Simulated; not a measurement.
# O12Ti4Ni4, PBE +U: a self-consistent calculation at fixed positions

Program: an electronic-structure code (development build), plane waves with its own PAW datasets. The cell matches entry 1535271 of the Crystallography Open Database, at 0.990 times its volume per atom.

## Input

Lengths are in Å, energies in eV and positions fractional. Keys for the starting density, mixing and convergence are left out.

```yaml
crystal:
  lattice:
    - [8.5261857, 4.44980306, 0.0]
    - [2.32235, -4.44980306, 0.0]
    - [3.10191785, 1.61888933, 4.1448761]
  atoms:
    - { symbol: O, position: [0.2275, 0.3025, 0.215] }
    - { symbol: O, position: [0.7275, 0.8025, 0.215] }
    - { symbol: O, position: [0.3725, 0.8425, 0.925] }
    - { symbol: O, position: [0.8725, 0.3425, 0.925] }
    - { symbol: O, position: [0.07, 0.855, 0.53] }
    - { symbol: O, position: [0.57, 0.355, 0.53] }
    - { symbol: O, position: [0.2725, 0.1975, 0.785] }
    - { symbol: O, position: [0.7725, 0.6975, 0.785] }
    - { symbol: O, position: [0.1275, 0.6575, 0.075] }
    - { symbol: O, position: [0.6275, 0.1575, 0.075] }
    - { symbol: O, position: [0.43, 0.645, 0.47] }
    - { symbol: O, position: [0.93, 0.145, 0.47] }
    - { symbol: Ti, position: [0.142, 0.0, 0.142] }
    - { symbol: Ti, position: [0.642, 0.5, 0.142] }
    - { symbol: Ti, position: [0.358, 0.5, 0.858] }
    - { symbol: Ti, position: [0.858, 0.0, 0.858] }
    - { symbol: Ni, position: [0.352, 0.0, 0.352] }
    - { symbol: Ni, position: [0.852, 0.5, 0.352] }
    - { symbol: Ni, position: [0.148, 0.5, 0.648] }
    - { symbol: Ni, position: [0.648, 0.0, 0.648] }
kpoints:
  mp_grid: { grid: [3, 4, 4], shift: [0.5, 0.0, 0.5] }
magnetization:
  spin_polarized: true
scf:
  occupations: { method: fermi_dirac, width: 0.0567 }
hamiltonian:
  pseudopotentials: { kind: paw }
  xc: pbe
  hubbard:
    projectors: all-electron-ortho-atomic
    sites:
      - { species: Ni, l: d, u_eff: 4.82 }
      - { species: Ti, l: d, u_eff: 3.05 }
basis:
  ecutwfc: 420
```

## Result

- Free energy: -40151.9979 eV per cell, -2007.5999 eV per atom (its zero depends on the PAW datasets)
- Energy extrapolated to zero smearing: -40151.9979 eV per cell
- Valence electrons: 192
- k-points at the start of the run: 24 (the crystal's symmetry wasn't imposed)
- Spin: collinear
- Total spin moment of the cell: about 0.0 μB

Electrons near each atom are the smooth valence density's integral over a sphere (radii in Å: O 0.95, Ti 1.40, Ni 1.38). The spheres may overlap, only waves up to 11 Å⁻¹ are summed, and the values aren't ionic charges. The spin moments are the program's own, from other spheres that don't overlap.

| Atom | Electrons | Spin moment, μB |
|---|---|---|
| O 1 | 5.85 | 0.00 |
| O 2 | 5.85 | 0.00 |
| O 3 | 5.85 | 0.00 |
| O 4 | 5.85 | 0.00 |
| O 5 | 5.85 | 0.00 |
| O 6 | 5.85 | 0.00 |
| O 7 | 5.85 | 0.00 |
| O 8 | 5.85 | 0.00 |
| O 9 | 5.85 | 0.00 |
| O 10 | 5.85 | 0.00 |
| O 11 | 5.85 | 0.00 |
| O 12 | 5.85 | 0.00 |
| Ti 13 | 13.42 | -0.01 |
| Ti 14 | 13.42 | -0.01 |
| Ti 15 | 13.42 | 0.01 |
| Ti 16 | 13.42 | 0.01 |
| Ni 17 | 17.05 | 1.67 |
| Ni 18 | 17.05 | 1.67 |
| Ni 19 | 17.05 | -1.67 |
| Ni 20 | 17.05 | -1.67 |

Long-wave Fourier components of the smooth valence density, as its integral over the cell times exp(-iG·r), in electrons:

| h k l | d, Å | Re | Im |
|---|---|---|---|
| 2 0 1 | 4.585 | -5.91 | 0.00 |
| 0 0 1 | 4.145 | -11.6 | 0.00 |
| 1 1 0 | 4.145 | -11.6 | 0.00 |
| 1 -1 0 | 4.145 | -11.6 | 0.00 |
| 2 0 0 | 3.675 | -30.7 | 0.00 |
| 1 -1 1 | 3.675 | -30.7 | 0.00 |
| 1 1 1 | 3.675 | -30.7 | 0.00 |
| 2 0 2 | 2.697 | -62.8 | 0.00 |
| 3 1 1 | 2.697 | -62.8 | 0.00 |
| 3 -1 1 | 2.697 | -62.8 | 0.00 |
| 1 1 -1 | 2.510 | 50.7 | 0.00 |
| 1 -1 -1 | 2.510 | 50.7 | 0.00 |
| 0 2 0 | 2.510 | 50.7 | 0.00 |
| 3 1 2 | 2.325 | 0.23 | 0.00 |

This state isn't known to be the ground state.
